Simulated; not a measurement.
# CdRb2Se2O6, PBEsol with spin-orbit coupling: a self-consistent calculation at fixed positions

Program: an electronic-structure code (development build), plane waves with its own PAW datasets. The cell is strained, with displaced atoms. It was generated, and needn't be a real material.

## Input

Lengths are in Å, energies in eV and positions fractional. Keys for the starting density, mixing and convergence are left out.

```yaml
crystal:
  lattice:
    - [5.735364, -0.01275, -0.049919]
    - [-2.878724, 4.914211, 0.017385]
    - [-2.928278, 1.632348, 6.500273]
  atoms:
    - { symbol: Cd, position: [0.022593, 0.971509, 0.028427] }
    - { symbol: Rb, position: [0.797113, 0.220087, 0.397339] }
    - { symbol: Rb, position: [0.19236, 0.793283, 0.594655] }
    - { symbol: Se, position: [0.619061, 0.374341, 0.894179] }
    - { symbol: Se, position: [0.355834, 0.651916, 0.125538] }
    - { symbol: O, position: [0.763912, 0.244817, 0.768599] }
    - { symbol: O, position: [0.750393, 0.722418, 0.777374] }
    - { symbol: O, position: [0.307711, 0.263879, 0.777482] }
    - { symbol: O, position: [0.242846, 0.710927, 0.241198] }
    - { symbol: O, position: [0.707169, 0.746967, 0.21759] }
    - { symbol: O, position: [0.266939, 0.279061, 0.24275] }
kpoints:
  mp_grid: { grid: [4, 4, 3], shift: [0.0, 0.0, 0.5] }
magnetization:
  noncollinear: true
  spin_orbit: true
scf:
  occupations: { method: fermi_dirac }
hamiltonian:
  pseudopotentials: { kind: paw_fr }
  xc: pbesol
basis:
  ecutwfc: 420
```

## Result

- Free energy: -28831.5319 eV per cell, -2621.0484 eV per atom (its zero depends on the PAW datasets)
- Energy extrapolated to zero smearing: -28831.5319 eV per cell
- Valence electrons: 106
- k-points at the start of the run: 26
- Spin: spinor wavefunctions, with every site's spin moment under 0.01 μB

Electrons near each atom are the smooth valence density's integral over a sphere (radii in Å: Cd 1.40, Rb 1.40, Se 1.40, O 0.95). The spheres may overlap, only waves up to 11 Å⁻¹ are summed, and the values aren't ionic charges.

| Atom | Electrons |
|---|---|
| Cd 1 | 18.72 |
| Rb 2 | 7.48 |
| Rb 3 | 7.47 |
| Se 4 | 17.01 |
| Se 5 | 17.67 |
| O 6 | 5.52 |
| O 7 | 5.71 |
| O 8 | 5.92 |
| O 9 | 6.12 |
| O 10 | 5.74 |
| O 11 | 5.63 |

Long-wave Fourier components of the smooth valence density, as its integral over the cell times exp(-iG·r), in electrons:

| h k l | d, Å | Re | Im |
|---|---|---|---|
| 0 0 1 | 6.477 | 31.5 | -4.80 |
| 1 -1 -1 | 4.823 | -0.38 | -6.07 |
| 1 0 0 | 4.770 | -0.35 | -3.32 |
| 0 1 0 | 4.762 | -1.22 | 3.96 |
| 1 0 -1 | 4.435 | 16.7 | 1.30 |
| 1 -1 0 | 4.394 | 12.3 | -5.38 |
| 0 1 1 | 4.375 | 17.9 | 1.72 |
| 1 -1 -2 | 3.495 | -15.1 | -7.16 |
| 0 1 -1 | 3.458 | -15.0 | 4.72 |
| 1 0 1 | 3.436 | -16.8 | -3.44 |
| 0 0 2 | 3.239 | -8.07 | -3.65 |
| 1 0 -2 | 3.080 | 38.3 | 5.76 |
| 0 1 2 | 3.042 | 41.8 | -5.00 |
| 1 -1 1 | 3.039 | 37.7 | -4.68 |

This state isn't known to be the ground state.
